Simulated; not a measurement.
# Gd4, PBE: a self-consistent calculation at fixed positions

Program: an electronic-structure code (development build), plane waves with its own PAW datasets. The cell matches entry 9008499 of the Crystallography Open Database, at 1.022 times its volume per atom.

## Input

Lengths are in Å, energies in eV and positions fractional. Keys for the starting density, mixing and convergence are left out.

```yaml
crystal:
  lattice:
    - [1.83140554, 3.17208908, 0.0]
    - [-1.83140554, 3.17208908, 5.82523963]
    - [3.66281107, 0.0, 5.82523963]
  atoms:
    - { symbol: Gd, position: [0.375, 0.29167, 0.95833], spin: 7.0 }
    - { symbol: Gd, position: [0.875, 0.79167, 0.45833], spin: 7.0 }
    - { symbol: Gd, position: [0.124995, 0.208335, 0.541665], spin: 7.0 }
    - { symbol: Gd, position: [0.624995, 0.708335, 0.041665], spin: 7.0 }
kpoints:
  mp_grid: { grid: [5, 3, 3], shift: [0.0, 0.5, 0.5] }
magnetization:
  spin_polarized: true
scf:
  occupations: { method: fermi_dirac }
hamiltonian:
  pseudopotentials: { kind: paw }
  xc: pbe
basis:
  ecutwfc: 420
```

## Result

- Free energy: -37329.0170 eV per cell, -9332.2542 eV per atom (its zero depends on the PAW datasets)
- Energy extrapolated to zero smearing: -37328.8860 eV per cell
- Valence electrons: 72
- k-points at the start of the run: 16
- Spin: collinear
- Total spin moment of the cell: about 30.5 μB

Electrons near each atom are the smooth valence density's integral over a sphere (radii in Å: Gd 1.40). The spheres may overlap, only waves up to 11 Å⁻¹ are summed, and the values aren't ionic charges. The spin moments are the program's own, from other spheres that don't overlap.

| Atom | Electrons | Spin moment, μB |
|---|---|---|
| Gd 1 | 15.71 | 7.33 |
| Gd 2 | 15.71 | 7.33 |
| Gd 3 | 15.71 | 7.33 |
| Gd 4 | 15.71 | 7.33 |

Long-wave Fourier components of the smooth valence density, as its integral over the cell times exp(-iG·r), in electrons:

| h k l | d, Å | Re | Im |
|---|---|---|---|
| 1 1 0 | 3.172 | -21.6 | 0.00 |
| 1 0 1 | 3.172 | -21.6 | 0.00 |
| 0 1 -1 | 3.172 | -21.6 | 0.00 |
| 0 2 2 | 2.913 | -40.3 | 0.00 |
| 1 0 -1 | 2.786 | -33.6 | 0.00 |
| 1 2 1 | 2.786 | 33.6 | 0.00 |
| 1 -1 0 | 2.786 | 33.6 | 0.00 |
| 1 1 2 | 2.786 | -33.6 | 0.00 |
| 0 0 2 | 2.786 | 33.6 | 0.00 |
| 0 2 0 | 2.786 | -33.6 | 0.00 |
| 1 -1 -2 | 2.145 | 14.7 | 0.00 |
| 1 2 3 | 2.145 | 14.7 | 0.00 |
| 1 3 2 | 2.145 | 14.7 | 0.00 |
| 1 -2 -1 | 2.145 | 14.7 | 0.00 |

This state isn't known to be the ground state.
